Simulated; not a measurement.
# O6Ti2Ni2, a composed functional +U: a self-consistent calculation at fixed positions

Program: an electronic-structure code (development build), plane waves with its own PAW datasets. The cell matches entry 1535271 of the Crystallography Open Database, at 1.032 times its volume per atom.

## Input

Lengths are in Å, energies in eV and positions fractional. Keys for the starting density, mixing and convergence are left out.

```yaml
crystal:
  lattice:
    - [5.50069917, 0.0, 0.0]
    - [3.1456258, 4.51250356, 0.0]
    - [3.1456258, 1.64170049, 4.20327999]
  symmetry: { detect: false, time_reversal: true }
  atoms:
    - { symbol: O, position: [0.53, 0.925, 0.215] }
    - { symbol: O, position: [0.215, 0.53, 0.925] }
    - { symbol: O, position: [0.925, 0.215, 0.53] }
    - { symbol: O, position: [0.47, 0.075, 0.785] }
    - { symbol: O, position: [0.785, 0.47, 0.075] }
    - { symbol: O, position: [0.075, 0.785, 0.47] }
    - { symbol: Ti, position: [0.142, 0.142, 0.142], spin: 1.0 }
    - { symbol: Ti, position: [0.858, 0.858, 0.858], spin: 1.0 }
    - { symbol: Ni, position: [0.352, 0.352, 0.352], spin: 2.0 }
    - { symbol: Ni, position: [0.648, 0.648, 0.648], spin: 2.0 }
kpoints:
  mp_grid: { grid: [4, 4, 4], shift: [0.5, 0.5, 0.5] }
magnetization:
  spin_polarized: true
scf:
  occupations: { method: fermi_dirac, width: 0.143 }
  lower_state_search: standard
hamiltonian:
  pseudopotentials: { kind: paw }
  xc:
    exchange: { pbe: { weight: 1.0, kappa: 0.724, mu: 0.1162 } }
    correlation: { pbesol: 1.0 }
  hubbard:
    projectors: atomic
    sites:
      - { species: Ni, l: d, u_eff: 6.02 }
      - { species: Ti, l: d, u_eff: 1.88 }
basis:
  ecutwfc: 420
```

## Result

- Free energy: -19899.6448 eV per cell, -1989.9645 eV per atom (its zero depends on the PAW datasets)
- Energy extrapolated to zero smearing: -19899.6434 eV per cell
- Valence electrons: 96
- k-points at the start of the run: 32
- Spin: collinear
- Total spin moment of the cell: about 0.0 μB

Electrons near each atom are the smooth valence density's integral over a sphere (radii in Å: O 0.95, Ti 1.40, Ni 1.38). The spheres may overlap, only waves up to 11 Å⁻¹ are summed, and the values aren't ionic charges. The spin moments are the program's own, from other spheres that don't overlap.

| Atom | Electrons | Spin moment, μB |
|---|---|---|
| O 1 | 5.77 | 0.00 |
| O 2 | 5.77 | 0.00 |
| O 3 | 5.77 | 0.00 |
| O 4 | 5.77 | 0.00 |
| O 5 | 5.77 | 0.00 |
| O 6 | 5.77 | 0.00 |
| Ti 7 | 13.15 | 0.01 |
| Ti 8 | 13.15 | -0.01 |
| Ni 9 | 16.94 | -1.69 |
| Ni 10 | 16.94 | 1.69 |

Long-wave Fourier components of the smooth valence density, as its integral over the cell times exp(-iG·r), in electrons:

| h k l | d, Å | Re | Im |
|---|---|---|---|
| 1 1 1 | 4.650 | -3.03 | 0.00 |
| 0 0 1 | 4.203 | -5.75 | 0.00 |
| 1 0 0 | 4.203 | -5.75 | 0.00 |
| 0 1 0 | 4.203 | -5.75 | 0.00 |
| 1 1 0 | 3.726 | -15.4 | 0.00 |
| 0 1 1 | 3.726 | -15.4 | 0.00 |
| 1 0 1 | 3.726 | -15.4 | 0.00 |
| 1 1 2 | 2.735 | -31.7 | 0.00 |
| 2 1 1 | 2.735 | -31.7 | 0.00 |
| 1 2 1 | 2.735 | -31.7 | 0.00 |
| 1 0 -1 | 2.545 | 25.7 | 0.00 |
| 0 1 -1 | 2.545 | 25.7 | 0.00 |
| 1 -1 0 | 2.545 | 25.7 | 0.00 |
| 2 1 2 | 2.357 | 0.10 | 0.00 |

This state isn't known to be the ground state.
